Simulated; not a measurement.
# Be8C2, PBE: a self-consistent calculation at fixed positions

Program: an electronic-structure code (development build), plane waves with its own PAW datasets. The cell is a known structure type with other elements put in, then strained and with its atoms displaced. It was generated, and needn't be a real material.

## Input

Lengths are in Å, energies in eV and positions fractional. Keys for the starting density, mixing and convergence are left out.

```yaml
crystal:
  lattice:
    - [3.435736, -0.087043, 0.082633]
    - [-0.087043, 3.529346, 0.079688]
    - [0.172919, 0.166756, 7.023073]
  atoms:
    - { symbol: Be, position: [0.028352, 0.994788, 0.998509] }
    - { symbol: Be, position: [0.530111, 0.458939, 0.006407] }
    - { symbol: Be, position: [0.002111, 0.460277, 0.468498] }
    - { symbol: Be, position: [0.498062, 0.996458, 0.51778] }
    - { symbol: C, position: [0.041562, 0.428154, 0.177446] }
    - { symbol: C, position: [0.516412, 0.985625, 0.824239] }
    - { symbol: Be, position: [0.960257, 0.989792, 0.286667] }
    - { symbol: Be, position: [0.533008, 0.472183, 0.302242] }
    - { symbol: Be, position: [0.53926, 0.500466, 0.708937] }
    - { symbol: Be, position: [0.985558, 0.96806, 0.697566] }
kpoints:
  mp_grid: { grid: [5, 5, 3], shift: [0.0, 0.0, 0.0] }
magnetization:
  spin_polarized: false
scf:
  occupations: { method: fermi_dirac }
  lower_state_search: "off"
hamiltonian:
  pseudopotentials: { kind: paw }
  xc: pbe
basis:
  ecutwfc: 420
```

## Result

- Free energy: -1239.2969 eV per cell, -123.9297 eV per atom (its zero depends on the PAW datasets)
- Energy extrapolated to zero smearing: -1239.2527 eV per cell
- Valence electrons: 24
- k-points at the start of the run: 38
- Spin: not polarised

Electrons near each atom are the smooth valence density's integral over a sphere (radii in Å: Be 1.31, C 1.06). The spheres may overlap, only waves up to 11 Å⁻¹ are summed, and the values aren't ionic charges.

| Atom | Electrons |
|---|---|
| Be 1 | 2.13 |
| Be 2 | 2.11 |
| Be 3 | 2.35 |
| Be 4 | 2.30 |
| C 5 | 3.87 |
| C 6 | 3.81 |
| Be 7 | 2.62 |
| Be 8 | 2.52 |
| Be 9 | 2.35 |
| Be 10 | 2.48 |

Long-wave Fourier components of the smooth valence density, as its integral over the cell times exp(-iG·r), in electrons:

| h k l | d, Å | Re | Im |
|---|---|---|---|
| 0 0 1 | 7.011 | 1.30 | -0.24 |
| 0 1 0 | 3.523 | 0.34 | -1.28 |
| 0 0 2 | 3.506 | -2.82 | 0.07 |
| 1 0 0 | 3.429 | -0.06 | 0.25 |
| 0 1 1 | 3.211 | -1.35 | 4.04 |
| 1 0 1 | 3.144 | -0.75 | -4.80 |
| 0 1 -1 | 3.089 | 1.55 | -4.59 |
| 1 0 -1 | 3.021 | 0.65 | 3.90 |
| 0 1 2 | 2.547 | -0.76 | 2.94 |
| 1 -1 0 | 2.523 | -2.17 | 1.45 |
| 1 0 2 | 2.515 | -0.65 | -3.08 |
| 0 1 -2 | 2.427 | 0.59 | -2.32 |
| 1 1 0 | 2.396 | -2.57 | -0.36 |
| 1 0 -2 | 2.392 | 0.52 | 2.70 |

This state isn't known to be the ground state.
